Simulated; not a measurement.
# LaIn3, a composed functional: a self-consistent calculation at fixed positions

Program: an electronic-structure code (development build), plane waves with its own PAW datasets. The cell is a known structure type with other elements put in, at an estimated volume. It was generated, and needn't be a real material.

## Input

Lengths are in Å, energies in eV and positions fractional. Keys for the starting density, mixing and convergence are left out.

```yaml
crystal:
  lattice:
    - [4.707674, 0.0, 0.0]
    - [0.0, 4.707674, 0.0]
    - [0.0, 0.0, 4.707674]
  atoms:
    - { symbol: La, position: [0.0, 0.0, 0.0] }
    - { symbol: In, position: [0.0, 0.5, 0.5] }
    - { symbol: In, position: [0.5, 0.0, 0.5] }
    - { symbol: In, position: [0.5, 0.5, 0.0] }
kpoints:
  mp_grid: { grid: [4, 4, 4], shift: [0.0, 0.0, 0.0] }
magnetization:
  spin_polarized: false
scf:
  occupations: { method: fermi_dirac, width: 0.0178 }
  lower_state_search: "off"
hamiltonian:
  pseudopotentials: { kind: paw }
  xc: { exchange: r2scan, correlation: pbesol }
basis:
  ecutwfc: 500
```

## Result

- Free energy: -23139.3260 eV per cell, -5784.8315 eV per atom (its zero depends on the PAW datasets)
- Energy extrapolated to zero smearing: -23139.3232 eV per cell
- Valence electrons: 50
- k-points at the start of the run: 10
- Spin: not polarised

Electrons near each atom are the smooth valence density's integral over a sphere (radii in Å: La 1.40, In 1.40). The spheres may overlap, only waves up to 11 Å⁻¹ are summed, and the values aren't ionic charges.

| Atom | Electrons |
|---|---|
| La 1 | 8.27 |
| In 2 | 11.47 |
| In 3 | 11.47 |
| In 4 | 11.47 |

Long-wave Fourier components of the smooth valence density, as its integral over the cell times exp(-iG·r), in electrons:

| h k l | d, Å | Re | Im |
|---|---|---|---|
| 0 0 1 | 4.708 | -3.16 | 0.00 |
| 0 1 0 | 4.708 | -3.16 | 0.00 |
| 1 0 0 | 4.708 | -3.16 | 0.00 |
| 0 1 1 | 3.329 | -3.65 | 0.00 |
| 0 1 -1 | 3.329 | -3.65 | 0.00 |
| 1 0 1 | 3.329 | -3.65 | 0.00 |
| 1 0 -1 | 3.329 | -3.65 | 0.00 |
| 1 1 0 | 3.329 | -3.65 | 0.00 |
| 1 -1 0 | 3.329 | -3.65 | 0.00 |
| 1 1 1 | 2.718 | 23.9 | 0.00 |
| 1 1 -1 | 2.718 | 23.9 | 0.00 |
| 1 -1 1 | 2.718 | 23.9 | 0.00 |
| 1 -1 -1 | 2.718 | 23.9 | 0.00 |
| 0 0 2 | 2.354 | 19.9 | 0.00 |

This state isn't known to be the ground state.
